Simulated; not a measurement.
# W2Mg2O8, PBE: a self-consistent calculation at fixed positions

Program: an electronic-structure code (development build), plane waves with its own PAW datasets. The cell is a known structure type with other elements put in, then strained and with its atoms displaced. It was generated, and needn't be a real material.

## Input

Lengths are in Å, energies in eV and positions fractional. Keys for the starting density, mixing and convergence are left out.

```yaml
crystal:
  lattice:
    - [4.735855, -0.010217, -0.011258]
    - [-0.012458, 5.783595, 0.006187]
    - [-0.065238, 0.005446, 4.975979]
  atoms:
    - { symbol: W, position: [0.052498, 0.156368, 0.259326] }
    - { symbol: W, position: [0.004049, 0.821613, 0.799623] }
    - { symbol: Mg, position: [0.473746, 0.684926, 0.249475] }
    - { symbol: Mg, position: [0.487573, 0.325974, 0.74164] }
    - { symbol: O, position: [0.208562, 0.120062, 0.94315] }
    - { symbol: O, position: [0.728149, 0.101754, 0.563363] }
    - { symbol: O, position: [0.808511, 0.900612, 0.074053] }
    - { symbol: O, position: [0.190064, 0.912317, 0.450059] }
    - { symbol: O, position: [0.244052, 0.372696, 0.426078] }
    - { symbol: O, position: [0.756511, 0.367958, 0.06725] }
    - { symbol: O, position: [0.726661, 0.588396, 0.607178] }
    - { symbol: O, position: [0.31432, 0.619668, 0.917126] }
kpoints:
  mp_grid: { grid: [4, 3, 4], shift: [0.5, 0.0, 0.5] }
magnetization:
  spin_polarized: false
scf:
  occupations: { method: fermi_dirac }
  lower_state_search: "off"
hamiltonian:
  pseudopotentials: { kind: paw }
  xc: pbe
basis:
  ecutwfc: 420
```

## Result

- Free energy: -29161.0280 eV per cell, -2430.0857 eV per atom (its zero depends on the PAW datasets)
- Energy extrapolated to zero smearing: -29161.0272 eV per cell
- Valence electrons: 96
- k-points at the start of the run: 24
- Spin: not polarised

Electrons near each atom are the smooth valence density's integral over a sphere (radii in Å: W 1.40, Mg 1.40, O 0.95). The spheres may overlap, only waves up to 11 Å⁻¹ are summed, and the values aren't ionic charges.

| Atom | Electrons |
|---|---|
| W 1 | 13.86 |
| W 2 | 13.04 |
| Mg 3 | 9.44 |
| Mg 4 | 9.99 |
| O 5 | 5.91 |
| O 6 | 5.63 |
| O 7 | 5.92 |
| O 8 | 5.89 |
| O 9 | 5.85 |
| O 10 | 5.61 |
| O 11 | 5.59 |
| O 12 | 5.74 |

Long-wave Fourier components of the smooth valence density, as its integral over the cell times exp(-iG·r), in electrons:

| h k l | d, Å | Re | Im |
|---|---|---|---|
| 0 1 0 | 5.784 | 4.76 | -1.50 |
| 0 0 1 | 4.976 | 2.44 | 0.93 |
| 1 0 0 | 4.735 | 5.35 | -4.73 |
| 0 1 1 | 3.776 | -2.52 | 0.14 |
| 0 1 -1 | 3.768 | 3.27 | 7.14 |
| 1 -1 0 | 3.672 | 21.2 | -1.68 |
| 1 1 0 | 3.656 | 18.5 | -0.97 |
| 1 0 -1 | 3.457 | 6.70 | 3.51 |
| 1 0 1 | 3.404 | -0.70 | -2.12 |
| 1 -1 -1 | 2.973 | -21.3 | 1.24 |
| 1 1 -1 | 2.961 | 25.7 | -0.54 |
| 1 -1 1 | 2.936 | 23.9 | -0.93 |
| 1 1 1 | 2.932 | -19.0 | 1.02 |
| 0 2 0 | 2.892 | -9.09 | -0.43 |

This state isn't known to be the ground state.
